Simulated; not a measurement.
# In2LiRu, PBE: a self-consistent calculation at fixed positions

Program: an electronic-structure code (development build), plane waves with its own PAW datasets. The cell is strained, with displaced atoms. It was generated, and needn't be a real material.

## Input

Lengths are in Å, energies in eV and positions fractional. Keys for the starting density, mixing and convergence are left out.

```yaml
crystal:
  lattice:
    - [-0.118764, 3.262476, 3.362705]
    - [3.132662, 0.012525, 3.231416]
    - [3.189379, 3.187905, -0.044192]
  atoms:
    - { symbol: In, position: [0.231829, 0.25276, 0.272701] }
    - { symbol: In, position: [0.782534, 0.724767, 0.770974] }
    - { symbol: Li, position: [0.002836, 0.997104, 0.974838] }
    - { symbol: Ru, position: [0.500934, 0.540262, 0.487808] }
kpoints:
  mp_grid: { grid: [5, 5, 5], shift: [0.0, 0.5, 0.0] }
magnetization:
  spin_polarized: false
scf:
  occupations: { method: fermi_dirac }
  lower_state_search: "off"
hamiltonian:
  pseudopotentials: { kind: paw }
  xc: pbe
basis:
  ecutwfc: 420
```

## Result

- Free energy: -17279.3494 eV per cell, -4319.8373 eV per atom (its zero depends on the PAW datasets)
- Energy extrapolated to zero smearing: -17279.3146 eV per cell
- Valence electrons: 45
- k-points at the start of the run: 63
- Spin: not polarised

Electrons near each atom are the smooth valence density's integral over a sphere (radii in Å: In 1.40, Li 1.40, Ru 1.40). The spheres may overlap, only waves up to 11 Å⁻¹ are summed, and the values aren't ionic charges.

| Atom | Electrons |
|---|---|
| In 1 | 11.61 |
| In 2 | 11.60 |
| Li 3 | 2.93 |
| Ru 4 | 15.14 |

Long-wave Fourier components of the smooth valence density, as its integral over the cell times exp(-iG·r), in electrons:

| h k l | d, Å | Re | Im |
|---|---|---|---|
| 1 0 0 | 3.879 | -6.75 | -0.10 |
| 0 0 1 | 3.762 | -9.54 | -0.55 |
| 1 1 1 | 3.695 | -10.3 | 2.57 |
| 0 1 0 | 3.679 | -10.5 | 2.83 |
| 1 1 0 | 3.315 | -4.17 | -3.15 |
| 1 0 1 | 3.218 | -3.36 | 3.91 |
| 0 1 1 | 3.217 | -3.86 | -0.41 |
| 1 0 -1 | 2.372 | 20.6 | 0.18 |
| 2 1 1 | 2.339 | 19.9 | -2.90 |
| 1 -1 0 | 2.296 | 19.4 | 0.39 |
| 0 1 -1 | 2.280 | 19.2 | -0.17 |
| 1 1 2 | 2.254 | 19.1 | -2.98 |
| 1 2 1 | 2.249 | 18.9 | -3.08 |
| 2 1 0 | 2.037 | -6.46 | 1.61 |

This state isn't known to be the ground state.
